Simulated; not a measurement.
# S2CsFe2, HSE06: a self-consistent calculation at fixed positions

Program: an electronic-structure code (development build), plane waves with its own PAW datasets. The cell is a known structure type with other elements put in, at an estimated volume. It was generated, and needn't be a real material.

## Input

Lengths are in Å, energies in eV and positions fractional. Keys for the starting density, mixing and convergence are left out.

```yaml
crystal:
  lattice:
    - [0.0, 3.921501, 0.0]
    - [3.921501, 0.0, 0.0]
    - [1.96075, 1.96075, -6.635312]
  atoms:
    - { symbol: S, position: [0.36, 0.36, 0.28] }
    - { symbol: S, position: [0.64, 0.64, 0.72] }
    - { symbol: Cs, position: [0.0, 0.0, 0.0] }
    - { symbol: Fe, position: [0.75, 0.25, 0.5], spin: 4.0 }
    - { symbol: Fe, position: [0.25, 0.75, 0.5], spin: 4.0 }
kpoints:
  mp_grid: { grid: [5, 5, 3], shift: [0, 0, 0] }
magnetization:
  spin_polarized: true
scf:
  occupations: { method: fermi_dirac, width: 0.0484 }
hamiltonian:
  pseudopotentials: { kind: paw }
  xc: hse06
basis:
  ecutwfc: 420
```

## Result

- Free energy: -16442.7771 eV per cell, -3288.5554 eV per atom (its zero depends on the PAW datasets)
- Energy extrapolated to zero smearing: -16442.7769 eV per cell
- Valence electrons: 53
- k-points at the start of the run: 24
- Spin: collinear
- Total spin moment of the cell: about 7.0 μB

Electrons near each atom are the smooth valence density's integral over a sphere (radii in Å: S 1.32, Cs 1.40, Fe 1.40). The spheres may overlap, only waves up to 11 Å⁻¹ are summed, and the values aren't ionic charges. The spin moments are the program's own, from other spheres that don't overlap.

| Atom | Electrons | Spin moment, μB |
|---|---|---|
| S 1 | 5.48 | 0.11 |
| S 2 | 5.48 | 0.11 |
| Cs 3 | 6.75 | 0.01 |
| Fe 4 | 15.44 | 3.22 |
| Fe 5 | 15.44 | 3.22 |

Long-wave Fourier components of the smooth valence density, as its integral over the cell times exp(-iG·r), in electrons:

| h k l | d, Å | Re | Im |
|---|---|---|---|
| 0 0 1 | 6.635 | -24.4 | 0.00 |
| 0 1 1 | 3.761 | -0.33 | 0.00 |
| 1 0 1 | 3.761 | -0.33 | 0.00 |
| 0 1 0 | 3.761 | -0.31 | 0.00 |
| 1 0 0 | 3.761 | -0.31 | 0.00 |
| 0 0 2 | 3.318 | 21.7 | 0.00 |
| 0 1 2 | 2.934 | 7.36 | 0.00 |
| 0 1 -1 | 2.934 | 7.34 | 0.00 |
| 1 0 2 | 2.934 | 7.36 | 0.00 |
| 1 0 -1 | 2.934 | 7.34 | 0.00 |
| 1 1 1 | 2.773 | -14.7 | 0.00 |
| 1 -1 0 | 2.773 | -14.8 | 0.00 |
| 1 1 0 | 2.558 | 22.0 | 0.00 |
| 1 1 2 | 2.558 | 22.0 | 0.00 |

This state isn't known to be the ground state. A hybrid can settle in a wrong state on a partly filled d or f shell, so these values are doubtful.
